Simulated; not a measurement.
# TmPd3, PBE: a self-consistent calculation at fixed positions

Program: an electronic-structure code (development build), plane waves with its own PAW datasets. The cell matches entry 1522421 of the Crystallography Open Database, at 0.963 times its volume per atom.

## Input

Lengths are in Å, energies in eV and positions fractional. Keys for the starting density, mixing and convergence are left out.

```yaml
crystal:
  lattice:
    - [4.00450239, 0.0, 0.0]
    - [0.0, 4.00450239, 0.0]
    - [0.0, 0.0, 4.00450239]
  atoms:
    - { symbol: Tm, position: [0.0, 0.0, 0.0] }
    - { symbol: Pd, position: [0.0, 0.5, 0.5] }
    - { symbol: Pd, position: [0.5, 0.0, 0.5] }
    - { symbol: Pd, position: [0.5, 0.5, 0.0] }
kpoints:
  mp_grid: { grid: [5, 5, 5], shift: [0.5, 0.5, 0.5] }
magnetization:
  spin_polarized: true
scf:
  occupations: { method: fermi_dirac }
hamiltonian:
  pseudopotentials: { kind: paw }
  xc: pbe
basis:
  ecutwfc: 420
```

## Result

- Free energy: -33832.8479 eV per cell, -8458.2120 eV per atom (its zero depends on the PAW datasets)
- Energy extrapolated to zero smearing: -33832.7187 eV per cell
- Valence electrons: 77
- k-points at the start of the run: 63 (the crystal's symmetry wasn't imposed)
- Spin: collinear
- Total spin moment of the cell: about 1.7 μB

Electrons near each atom are the smooth valence density's integral over a sphere (radii in Å: Tm 1.40, Pd 1.40). The spheres may overlap, only waves up to 11 Å⁻¹ are summed, and the values aren't ionic charges. The spin moments are the program's own, from other spheres that don't overlap.

| Atom | Electrons | Spin moment, μB |
|---|---|---|
| Tm 1 | 21.09 | 1.61 |
| Pd 2 | 17.42 | 0.03 |
| Pd 3 | 17.42 | 0.03 |
| Pd 4 | 17.42 | 0.03 |

Long-wave Fourier components of the smooth valence density, as its integral over the cell times exp(-iG·r), in electrons:

| h k l | d, Å | Re | Im |
|---|---|---|---|
| 0 0 1 | 4.005 | 4.11 | 0.00 |
| 0 1 0 | 4.005 | 4.11 | 0.00 |
| 1 0 0 | 4.005 | 4.11 | 0.00 |
| 0 1 1 | 2.832 | 4.05 | 0.00 |
| 0 1 -1 | 2.832 | 4.05 | 0.00 |
| 1 0 1 | 2.832 | 4.05 | 0.00 |
| 1 0 -1 | 2.832 | 4.05 | 0.00 |
| 1 1 0 | 2.832 | 4.05 | 0.00 |
| 1 -1 0 | 2.832 | 4.05 | 0.00 |
| 1 1 1 | 2.312 | 40.1 | 0.00 |
| 1 1 -1 | 2.312 | 40.1 | 0.00 |
| 1 -1 1 | 2.312 | 40.1 | 0.00 |
| 1 -1 -1 | 2.312 | 40.1 | 0.00 |
| 0 0 2 | 2.002 | 33.8 | 0.00 |

This state isn't known to be the ground state. An open f shell has many self-consistent states, and a run often ends in a higher one.
